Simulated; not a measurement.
# O2, PBE: a self-consistent calculation at fixed positions

Program: an electronic-structure code (development build), plane waves with its own PAW datasets. The system is an isolated atom, molecule or cluster in a periodic box.

## Input

Lengths are in Å, energies in eV and positions fractional. Keys for the starting density, mixing and convergence are left out.

```yaml
crystal:
  lattice:
    - [11.295968, 0.0, 0.0]
    - [0.0, 9.787939, 0.0]
    - [0.0, 0.0, 9.518069]
  atoms:
    - { symbol: O, position: [0.750269, 0.552426, 0.011819] }
    - { symbol: O, position: [0.799839, 0.654886, 0.988906] }
kpoints:
  mp_grid: { grid: [1, 1, 1], shift: [0.0, 0.0, 0.0] }
magnetization:
  spin_polarized: false
scf:
  occupations: { method: fermi_dirac }
  lower_state_search: "off"
hamiltonian:
  pseudopotentials: { kind: paw }
  xc: pbe
basis:
  ecutwfc: 420
```

## Result

- Free energy: -1128.9767 eV per cell, -564.4883 eV per atom (its zero depends on the PAW datasets)
- Energy extrapolated to zero smearing: -1128.8380 eV per cell
- Valence electrons: 12
- k-points at the start of the run: 1
- Spin: not polarised

Electrons near each atom are the smooth valence density's integral over a sphere (radii in Å: O 0.95). The spheres may overlap, only waves up to 11 Å⁻¹ are summed, and the values aren't ionic charges.

| Atom | Electrons |
|---|---|
| O 1 | 6.03 |
| O 2 | 6.03 |

Long-wave Fourier components of the smooth valence density, as its integral over the cell times exp(-iG·r), in electrons:

| h k l | d, Å | Re | Im |
|---|---|---|---|
| 1 0 0 | 11.296 | 1.81 | 11.4 |
| 0 1 0 | 9.788 | -8.72 | 6.65 |
| 0 0 1 | 9.518 | 11.5 | -0.03 |
| 1 1 0 | 7.397 | -7.21 | -6.89 |
| 1 -1 0 | 7.397 | 5.27 | -9.79 |
| 1 0 1 | 7.279 | 1.78 | 11.1 |
| 1 0 -1 | 7.279 | 1.69 | 10.8 |
| 0 1 1 | 6.824 | -8.58 | 6.57 |
| 0 1 -1 | 6.824 | -8.19 | 6.21 |
| 1 1 1 | 5.841 | -7.22 | -6.86 |
| 1 1 -1 | 5.841 | -6.65 | -6.38 |
| 1 -1 1 | 5.841 | 4.98 | -9.31 |
| 1 -1 -1 | 5.841 | 5.15 | -9.52 |
| 2 0 0 | 5.648 | -9.76 | 3.18 |

This state isn't known to be the ground state.
